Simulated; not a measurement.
# In2Br2, PBE: a self-consistent calculation at fixed positions

Program: an electronic-structure code (development build), plane waves with its own PAW datasets. The cell is strained, with displaced atoms. It was generated, and needn't be a real material.

## Input

Lengths are in Å, energies in eV and positions fractional. Keys for the starting density, mixing and convergence are left out.

```yaml
crystal:
  lattice:
    - [4.515597, 0.00057, -0.000837]
    - [2.257007, -6.269771, -0.000261]
    - [0.000888, 0.00012, -4.787646]
  atoms:
    - { symbol: In, position: [0.367113, 0.245459, 0.75851] }
    - { symbol: In, position: [0.644268, 0.76695, 0.283224] }
    - { symbol: Br, position: [0.170293, 0.669824, 0.806634] }
    - { symbol: Br, position: [0.844796, 0.349284, 0.28053] }
kpoints:
  mp_grid: { grid: [4, 3, 4], shift: [0.5, 0.5, 0.5] }
magnetization:
  spin_polarized: false
scf:
  occupations: { method: fermi_dirac }
  lower_state_search: "off"
hamiltonian:
  pseudopotentials: { kind: paw }
  xc: pbe
basis:
  ecutwfc: 420
```

## Result

- Free energy: -16764.4097 eV per cell, -4191.1024 eV per atom (its zero depends on the PAW datasets)
- Energy extrapolated to zero smearing: -16764.4097 eV per cell
- Valence electrons: 40
- k-points at the start of the run: 24
- Spin: not polarised

Electrons near each atom are the smooth valence density's integral over a sphere (radii in Å: In 1.40, Br 1.40). The spheres may overlap, only waves up to 11 Å⁻¹ are summed, and the values aren't ionic charges.

| Atom | Electrons |
|---|---|
| In 1 | 11.29 |
| In 2 | 11.31 |
| Br 3 | 6.09 |
| Br 4 | 6.10 |

Long-wave Fourier components of the smooth valence density, as the integral over the cell of the density times exp(-iG·r), in electrons:

| h k l | d, Å | Re | Im |
|---|---|---|---|
| 0 1 0 | 6.270 | -4.54 | 0.32 |
| 0 0 1 | 4.788 | -0.77 | -0.02 |
| 1 0 0 | 4.249 | -7.65 | 0.22 |
| 1 1 0 | 4.248 | -11.4 | 0.73 |
| 0 1 -1 | 3.805 | -11.5 | -0.27 |
| 0 1 1 | 3.805 | 10.6 | -0.65 |
| 1 0 1 | 3.179 | 18.1 | -3.94 |
| 1 1 1 | 3.178 | -13.2 | 3.75 |
| 1 0 -1 | 3.177 | -16.2 | -2.24 |
| 1 1 -1 | 3.177 | 16.1 | 1.57 |
| 0 2 0 | 3.135 | -17.9 | 1.52 |
| 1 -1 0 | 3.068 | 4.95 | -0.04 |
| 1 2 0 | 3.067 | 2.19 | 0.07 |
| 0 2 -1 | 2.623 | -4.83 | -0.67 |

This state isn't known to be the ground state.
